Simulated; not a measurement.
# Ru5Tm, PBE: a self-consistent calculation at fixed positions

Program: an electronic-structure code (development build), plane waves with its own PAW datasets. The cell is a known structure type with other elements put in, at an estimated volume. It was generated, and needn't be a real material.

## Input

Lengths are in Å, energies in eV and positions fractional. Keys for the starting density, mixing and convergence are left out.

```yaml
crystal:
  lattice:
    - [5.175946, 0.0, 0.0]
    - [-2.587973, 4.482501, 0.0]
    - [0.0, 0.0, 4.177337]
  atoms:
    - { symbol: Ru, position: [0.3333, 0.6667, 0.0] }
    - { symbol: Ru, position: [0.6666, 0.3333, 0.0] }
    - { symbol: Tm, position: [0.0, 0.0, 0.0] }
    - { symbol: Ru, position: [0.5, 0.0, 0.5] }
    - { symbol: Ru, position: [0.5, 0.5, 0.5] }
    - { symbol: Ru, position: [0.0, 0.5, 0.5] }
kpoints:
  mp_grid: { grid: [4, 4, 4], shift: [0.0, 0.0, 0.0] }
magnetization:
  spin_polarized: false
scf:
  occupations: { method: fermi_dirac, width: 0.0583 }
  lower_state_search: "off"
hamiltonian:
  pseudopotentials: { kind: paw }
  xc: pbe
basis:
  ecutwfc: 420
```

## Result

- Free energy: -42303.3140 eV per cell, -7050.5523 eV per atom (its zero depends on the PAW datasets)
- Energy extrapolated to zero smearing: -42303.2053 eV per cell
- Valence electrons: 103
- k-points at the start of the run: 21
- Spin: not polarised

Electrons near each atom are the smooth valence density's integral over a sphere (radii in Å: Ru 1.40, Tm 1.40). The spheres may overlap, only waves up to 11 Å⁻¹ are summed, and the values aren't ionic charges.

| Atom | Electrons |
|---|---|
| Ru 1 | 15.39 |
| Ru 2 | 15.39 |
| Tm 3 | 20.92 |
| Ru 4 | 15.47 |
| Ru 5 | 15.47 |
| Ru 6 | 15.47 |

Long-wave Fourier components of the smooth valence density, as its integral over the cell times exp(-iG·r), in electrons:

| h k l | d, Å | Re | Im |
|---|---|---|---|
| 0 1 0 | 4.482 | -6.21 | 0.00 |
| 1 0 0 | 4.482 | -6.22 | 0.00 |
| 1 -1 0 | 4.482 | -6.22 | 0.00 |
| 0 0 1 | 4.177 | 6.28 | 0.00 |
| 0 1 1 | 3.056 | 15.9 | 0.00 |
| 0 1 -1 | 3.056 | 15.9 | 0.00 |
| 1 0 1 | 3.056 | 15.9 | 0.00 |
| 1 0 -1 | 3.056 | 15.9 | 0.00 |
| 1 -1 1 | 3.056 | 15.9 | 0.00 |
| 1 -1 -1 | 3.056 | 15.9 | 0.00 |
| 1 1 0 | 2.588 | 22.5 | 0.01 |
| 1 -2 0 | 2.588 | 22.5 | 0.01 |
| 2 -1 0 | 2.588 | 22.5 | 0.01 |
| 0 2 0 | 2.241 | 26.5 | 0.00 |

This state isn't known to be the ground state.
